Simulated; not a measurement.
# Au2Y2F4, r2SCAN: a self-consistent calculation at fixed positions

Program: an electronic-structure code (development build), plane waves with its own PAW datasets. The cell is a known structure type with other elements put in, then strained and with its atoms displaced. It was generated, and needn't be a real material.

## Input

Lengths are in Å, energies in eV and positions fractional. Keys for the starting density, mixing and convergence are left out.

```yaml
crystal:
  lattice:
    - [1.801218, 3.119484, -4.2e-05]
    - [-1.801342, 3.119555, -0.000567]
    - [0.001815, -0.001214, 12.453119]
  atoms:
    - { symbol: Au, position: [0.342861, 0.300508, 0.24011] }
    - { symbol: Au, position: [0.647843, 0.707648, 0.747779] }
    - { symbol: "Y", position: [0.00801, 0.985189, 0.99784] }
    - { symbol: "Y", position: [0.025082, 0.009537, 0.501631] }
    - { symbol: F, position: [0.343925, 0.349469, 0.083856] }
    - { symbol: F, position: [0.69839, 0.62435, 0.592105] }
    - { symbol: F, position: [0.294482, 0.360482, 0.41463] }
    - { symbol: F, position: [0.689806, 0.693831, 0.917019] }
kpoints:
  mp_grid: { grid: [6, 6, 2], shift: [0.0, 0.0, 0.5] }
magnetization:
  spin_polarized: false
scf:
  occupations: { method: fermi_dirac, width: 0.0125 }
  lower_state_search: "off"
hamiltonian:
  pseudopotentials: { kind: paw }
  xc: r2scan
basis:
  ecutwfc: 500
```

## Result

- Free energy: -37286.4020 eV per cell, -4660.8002 eV per atom (its zero depends on the PAW datasets)
- Energy extrapolated to zero smearing: -37286.4008 eV per cell
- Valence electrons: 88
- k-points at the start of the run: 36
- Spin: not polarised

Electrons near each atom are the smooth valence density's integral over a sphere (radii in Å: Au 1.40, Y 1.40, F 0.96). The spheres may overlap, only waves up to 11 Å⁻¹ are summed, and the values aren't ionic charges.

| Atom | Electrons |
|---|---|
| Au 1 | 17.90 |
| Au 2 | 17.93 |
| Y 3 | 8.92 |
| Y 4 | 8.89 |
| F 5 | 6.85 |
| F 6 | 6.84 |
| F 7 | 6.78 |
| F 8 | 6.81 |

Long-wave Fourier components of the smooth valence density, as its integral over the cell times exp(-iG·r), in electrons:

| h k l | d, Å | Re | Im |
|---|---|---|---|
| 0 0 1 | 12.453 | 1.12 | 0.49 |
| 0 0 2 | 6.227 | -3.96 | -2.74 |
| 0 0 3 | 4.151 | -0.93 | 0.18 |
| 0 1 0 | 3.120 | -8.71 | 0.70 |
| 1 0 0 | 3.120 | -11.5 | -1.10 |
| 1 1 0 | 3.119 | -15.9 | 0.11 |
| 0 0 4 | 3.113 | 23.1 | 4.41 |
| 0 1 -1 | 3.027 | 33.2 | -0.06 |
| 1 0 1 | 3.026 | -31.3 | 0.37 |
| 1 1 -1 | 3.026 | -28.6 | 4.17 |
| 1 0 -1 | 3.026 | 27.6 | 0.61 |
| 0 1 1 | 3.026 | -29.9 | 2.02 |
| 1 1 1 | 3.026 | 27.1 | 2.94 |
| 0 1 -2 | 2.790 | 12.2 | -2.22 |

This state isn't known to be the ground state.
